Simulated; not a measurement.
# Pb8RbCr4, a composed functional: a self-consistent calculation at fixed positions

Program: an electronic-structure code (development build), plane waves with its own PAW datasets. The cell is a known structure type with other elements put in, at an estimated volume. It was generated, and needn't be a real material.

## Input

Lengths are in Å, energies in eV and positions fractional. Keys for the starting density, mixing and convergence are left out.

```yaml
crystal:
  lattice:
    - [0.0, 3.866621, 0.0]
    - [0.058445, -1.93331, 9.104136]
    - [9.162581, -1.93331, 0.0]
  atoms:
    - { symbol: Pb, position: [0.162, 0.623, 0.701] }
    - { symbol: Pb, position: [0.838, 0.377, 0.299] }
    - { symbol: Pb, position: [0.153, 0.358, 0.948] }
    - { symbol: Pb, position: [0.847, 0.642, 0.052] }
    - { symbol: Rb, position: [0.5, 0.0, 0.0] }
    - { symbol: Pb, position: [0.54, 0.701, 0.379] }
    - { symbol: Pb, position: [0.46, 0.299, 0.621] }
    - { symbol: Cr, position: [0.163, 0.816, 0.51] }
    - { symbol: Cr, position: [0.837, 0.184, 0.49] }
    - { symbol: Pb, position: [0.205, 0.051, 0.359] }
    - { symbol: Pb, position: [0.795, 0.949, 0.641] }
    - { symbol: Cr, position: [0.347, 0.511, 0.183] }
    - { symbol: Cr, position: [0.653, 0.489, 0.817] }
kpoints:
  mp_grid: { grid: [5, 2, 2], shift: [0.0, 0.5, 0.5] }
magnetization:
  spin_polarized: false
scf:
  occupations: { method: fermi_dirac }
  lower_state_search: "off"
hamiltonian:
  pseudopotentials: { kind: paw }
  xc: { exchange: r2scan, correlation: pbesol }
basis:
  ecutwfc: 500
```

## Result

- Free energy: -112299.6728 eV per cell, -8638.4364 eV per atom (its zero depends on the PAW datasets)
- Energy extrapolated to zero smearing: -112299.4559 eV per cell
- Valence electrons: 177
- k-points at the start of the run: 10
- Spin: not polarised

Electrons near each atom are the smooth valence density's integral over a sphere (radii in Å: Pb 1.40, Rb 1.40, Cr 1.40). The spheres may overlap, only waves up to 11 Å⁻¹ are summed, and the values aren't ionic charges.

| Atom | Electrons |
|---|---|
| Pb 1 | 12.31 |
| Pb 2 | 12.31 |
| Pb 3 | 12.28 |
| Pb 4 | 12.28 |
| Rb 5 | 7.47 |
| Pb 6 | 12.31 |
| Pb 7 | 12.31 |
| Cr 8 | 13.86 |
| Cr 9 | 13.86 |
| Pb 10 | 12.28 |
| Pb 11 | 12.28 |
| Cr 12 | 13.82 |
| Cr 13 | 13.82 |

Long-wave Fourier components of the smooth valence density, as its integral over the cell times exp(-iG·r), in electrons:

| h k l | d, Å | Re | Im |
|---|---|---|---|
| 0 0 1 | 9.162 | -26.2 | 0.00 |
| 0 1 0 | 9.104 | -25.9 | 0.00 |
| 0 1 1 | 6.479 | -31.5 | 0.00 |
| 0 1 -1 | 6.438 | -31.6 | 0.00 |
| 0 0 2 | 4.581 | 9.93 | 0.00 |
| 0 2 0 | 4.552 | 9.00 | 0.00 |
| 0 1 2 | 4.103 | 35.3 | 0.00 |
| 0 2 1 | 4.087 | 19.0 | 0.00 |
| 0 1 -2 | 4.082 | 18.6 | 0.00 |
| 0 2 -1 | 4.066 | 35.3 | 0.00 |
| 1 0 0 | 3.705 | 1.08 | 0.00 |
| 1 -1 -1 | 3.705 | 1.08 | 0.00 |
| 1 0 -1 | 3.703 | 0.92 | 0.00 |
| 1 -1 0 | 3.703 | 0.93 | 0.00 |

This state isn't known to be the ground state.
